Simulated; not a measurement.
# Er4Pt12, r2SCAN: a self-consistent calculation at fixed positions

Program: an electronic-structure code (development build), plane waves with its own PAW datasets. The cell is a known structure type with other elements put in, then strained and with its atoms displaced. It was generated, and needn't be a real material.

## Input

Lengths are in Å, energies in eV and positions fractional. Keys for the starting density, mixing and convergence are left out.

```yaml
crystal:
  lattice:
    - [2.937718, 5.140987, 0.060966]
    - [-2.857985, 5.094953, 0.15062]
    - [-0.147533, 0.201023, 9.86793]
  atoms:
    - { symbol: Er, position: [0.998237, 0.028015, 0.001566] }
    - { symbol: Er, position: [0.991833, 0.017074, 0.511281] }
    - { symbol: Er, position: [0.310767, 0.35523, 0.248378] }
    - { symbol: Er, position: [0.676223, 0.670679, 0.765487] }
    - { symbol: Pt, position: [0.853773, 0.815953, 0.249107] }
    - { symbol: Pt, position: [0.186444, 0.650636, 0.761646] }
    - { symbol: Pt, position: [0.29788, 0.857785, 0.252119] }
    - { symbol: Pt, position: [0.158263, 0.18964, 0.755213] }
    - { symbol: Pt, position: [0.849366, 0.30523, 0.251595] }
    - { symbol: Pt, position: [0.684382, 0.126488, 0.738112] }
    - { symbol: Pt, position: [0.515711, 0.469465, 0.999564] }
    - { symbol: Pt, position: [0.480533, 0.011755, 0.493905] }
    - { symbol: Pt, position: [0.96037, 0.510962, 0.996577] }
    - { symbol: Pt, position: [0.511186, 0.506489, 0.506842] }
    - { symbol: Pt, position: [0.498726, 0.980203, 0.991638] }
    - { symbol: Pt, position: [0.952959, 0.537718, 0.478735] }
kpoints:
  mp_grid: { grid: [4, 4, 2], shift: [0.5, 0.0, 0.0] }
magnetization:
  spin_polarized: false
scf:
  occupations: { method: fermi_dirac }
  lower_state_search: standard
hamiltonian:
  pseudopotentials: { kind: paw }
  xc: r2scan
basis:
  ecutwfc: 500
```

## Result

- Free energy: -198839.3978 eV per cell, -12427.4624 eV per atom (its zero depends on the PAW datasets)
- Energy extrapolated to zero smearing: -198838.4711 eV per cell
- Valence electrons: 304
- k-points at the start of the run: 16
- Spin: not polarised

Electrons near each atom are the smooth valence density's integral over a sphere (radii in Å: Er 1.40, Pt 1.40). The spheres may overlap, only waves up to 11 Å⁻¹ are summed, and the values aren't ionic charges.

| Atom | Electrons |
|---|---|
| Er 1 | 20.16 |
| Er 2 | 20.12 |
| Er 3 | 20.10 |
| Er 4 | 20.18 |
| Pt 5 | 17.01 |
| Pt 6 | 16.91 |
| Pt 7 | 16.99 |
| Pt 8 | 16.95 |
| Pt 9 | 17.02 |
| Pt 10 | 16.98 |
| Pt 11 | 16.99 |
| Pt 12 | 16.93 |
| Pt 13 | 17.05 |
| Pt 14 | 16.92 |
| Pt 15 | 16.97 |
| Pt 16 | 17.00 |

Long-wave Fourier components of the smooth valence density, as its integral over the cell times exp(-iG·r), in electrons:

| h k l | d, Å | Re | Im |
|---|---|---|---|
| 0 0 1 | 9.858 | 2.68 | 0.21 |
| 1 1 0 | 5.114 | 1.53 | -7.07 |
| 1 0 0 | 5.077 | 12.5 | 6.26 |
| 0 1 0 | 5.005 | 4.71 | -1.69 |
| 0 0 2 | 4.929 | -0.18 | 7.71 |
| 1 1 1 | 4.619 | 3.84 | -6.14 |
| 0 1 1 | 4.550 | -9.25 | 0.32 |
| 1 0 -1 | 4.526 | 11.3 | 7.69 |
| 1 0 1 | 4.502 | -10.2 | -7.82 |
| 1 1 -1 | 4.465 | -6.54 | -0.69 |
| 0 1 -1 | 4.381 | 4.01 | -3.12 |
| 1 1 2 | 3.625 | 17.2 | -23.4 |
| 0 1 2 | 3.597 | 3.97 | -8.74 |
| 1 0 -2 | 3.548 | 0.46 | 10.8 |

This state isn't known to be the ground state.
